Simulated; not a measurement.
# NbH2, PBE: a self-consistent calculation at fixed positions

Program: an electronic-structure code (development build), plane waves with its own PAW datasets. The cell is strained, with displaced atoms. It was generated, and needn't be a real material.

## Input

Lengths are in Å, energies in eV and positions fractional. Keys for the starting density, mixing and convergence are left out.

```yaml
crystal:
  lattice:
    - [-0.036523, 2.306049, 2.20917]
    - [2.155125, -0.063512, 2.23616]
    - [2.130206, 2.30812, -0.038594]
  atoms:
    - { symbol: Nb, position: [0.908951, 0.011598, 0.027168] }
    - { symbol: H, position: [0.242714, 0.27599, 0.266328] }
    - { symbol: H, position: [0.806733, 0.763293, 0.688781] }
kpoints:
  mp_grid: { grid: [7, 7, 7], shift: [0.5, 0.0, 0.5] }
magnetization:
  spin_polarized: false
scf:
  occupations: { method: fermi_dirac }
  lower_state_search: "off"
hamiltonian:
  pseudopotentials: { kind: paw }
  xc: pbe
basis:
  ecutwfc: 420
```

## Result

- Free energy: -4584.1916 eV per cell, -1528.0639 eV per atom (its zero depends on the PAW datasets)
- Energy extrapolated to zero smearing: -4584.1712 eV per cell
- Valence electrons: 15
- k-points at the start of the run: 172
- Spin: not polarised

Electrons near each atom are the smooth valence density's integral over a sphere (radii in Å: Nb 1.40, H 0.66). The spheres may overlap, only waves up to 11 Å⁻¹ are summed, and the values aren't ionic charges.

| Atom | Electrons |
|---|---|
| Nb 1 | 11.68 |
| H 2 | 0.79 |
| H 3 | 0.80 |

Long-wave Fourier components of the smooth valence density, as its integral over the cell times exp(-iG·r), in electrons:

| h k l | d, Å | Re | Im |
|---|---|---|---|
| 0 1 0 | 2.633 | 5.73 | -0.41 |
| 0 0 1 | 2.595 | 5.27 | -1.01 |
| 1 0 0 | 2.595 | 4.98 | 3.05 |
| 1 1 1 | 2.539 | 5.27 | 1.76 |
| 1 0 1 | 2.337 | 3.39 | 1.94 |
| 1 1 0 | 2.241 | 3.02 | 2.50 |
| 0 1 1 | 2.160 | 3.19 | -1.06 |
| 0 1 -1 | 1.641 | 3.00 | 0.04 |
| 1 -1 0 | 1.609 | 2.44 | 1.31 |
| 2 1 1 | 1.595 | 1.99 | 1.51 |
| 1 1 2 | 1.565 | 2.63 | 0.32 |
| 1 0 -1 | 1.560 | 2.06 | 1.20 |
| 1 2 1 | 1.551 | 2.55 | 0.34 |
| 1 -1 1 | 1.415 | 1.28 | 0.68 |

This state isn't known to be the ground state.
